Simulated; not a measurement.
# Au2B4O8F2, a composed functional: a self-consistent calculation at fixed positions

Program: an electronic-structure code (development build), plane waves with its own PAW datasets. The cell is a known structure type with other elements put in, at an estimated volume. It was generated, and needn't be a real material.

## Input

Lengths are in Å, energies in eV and positions fractional. Keys for the starting density, mixing and convergence are left out.

```yaml
crystal:
  lattice:
    - [4.127914, 0.0, 0.0]
    - [-1.533807, 5.803978, 0.0]
    - [-0.59444, -0.503815, 6.607475]
  atoms:
    - { symbol: Au, position: [0.3818, 0.5996, 0.29303] }
    - { symbol: Au, position: [0.6182, 0.4004, 0.70697] }
    - { symbol: B, position: [0.024, 0.95, 0.288] }
    - { symbol: B, position: [0.976, 0.05, 0.712] }
    - { symbol: O, position: [0.35, 0.967, 0.2961] }
    - { symbol: O, position: [0.65, 0.033, 0.7039] }
    - { symbol: F, position: [0.537, 0.249, 0.0955] }
    - { symbol: F, position: [0.463, 0.751, 0.9045] }
    - { symbol: O, position: [0.826, 0.743, 0.2816] }
    - { symbol: O, position: [0.174, 0.257, 0.7184] }
    - { symbol: B, position: [0.61, 0.172, 0.278] }
    - { symbol: B, position: [0.39, 0.828, 0.722] }
    - { symbol: O, position: [0.581, 0.346, 0.4222] }
    - { symbol: O, position: [0.419, 0.654, 0.5778] }
    - { symbol: O, position: [0.911, 0.13, 0.293] }
    - { symbol: O, position: [0.089, 0.87, 0.707] }
kpoints:
  mp_grid: { grid: [5, 3, 3], shift: [0.0, 0.0, 0.5] }
magnetization:
  spin_polarized: false
scf:
  occupations: { method: fermi_dirac }
  lower_state_search: "off"
hamiltonian:
  pseudopotentials: { kind: paw }
  xc: { exchange: b88, correlation: none }
basis:
  ecutwfc: 420
```

## Result

- Free energy: -32805.9523 eV per cell, -2050.3720 eV per atom (its zero depends on the PAW datasets)
- Energy extrapolated to zero smearing: -32805.8454 eV per cell
- Valence electrons: 112
- k-points at the start of the run: 23
- Spin: not polarised

Electrons near each atom are the smooth valence density's integral over a sphere (radii in Å: Au 1.40, B 1.15, O 0.95, F 0.96). The spheres may overlap, only waves up to 11 Å⁻¹ are summed, and the values aren't ionic charges.

| Atom | Electrons |
|---|---|
| Au 1 | 18.26 |
| Au 2 | 18.26 |
| B 3 | 6.41 |
| B 4 | 6.41 |
| O 5 | 6.11 |
| O 6 | 6.11 |
| F 7 | 6.87 |
| F 8 | 6.87 |
| O 9 | 6.04 |
| O 10 | 6.04 |
| B 11 | 6.44 |
| B 12 | 6.44 |
| O 13 | 5.93 |
| O 14 | 5.93 |
| O 15 | 6.22 |
| O 16 | 6.22 |

Long-wave Fourier components of the smooth valence density, as its integral over the cell times exp(-iG·r), in electrons:

| h k l | d, Å | Re | Im |
|---|---|---|---|
| 0 0 1 | 6.607 | -18.5 | 0.00 |
| 0 1 0 | 5.787 | -8.17 | 0.00 |
| 0 1 -1 | 4.527 | -2.63 | 0.00 |
| 0 1 1 | 4.198 | 13.8 | 0.00 |
| 1 0 0 | 3.969 | -33.0 | 0.00 |
| 1 -1 0 | 3.764 | 6.70 | 0.00 |
| 1 0 -1 | 3.573 | 7.36 | 0.00 |
| 1 -1 -1 | 3.345 | -13.7 | 0.00 |
| 0 0 2 | 3.304 | -41.7 | 0.00 |
| 1 0 1 | 3.253 | -4.30 | 0.00 |
| 1 -1 1 | 3.201 | 4.16 | 0.00 |
| 0 1 -2 | 2.968 | 9.48 | 0.00 |
| 1 1 0 | 2.935 | 32.4 | 0.00 |
| 0 2 0 | 2.894 | -7.53 | 0.00 |

This state isn't known to be the ground state.
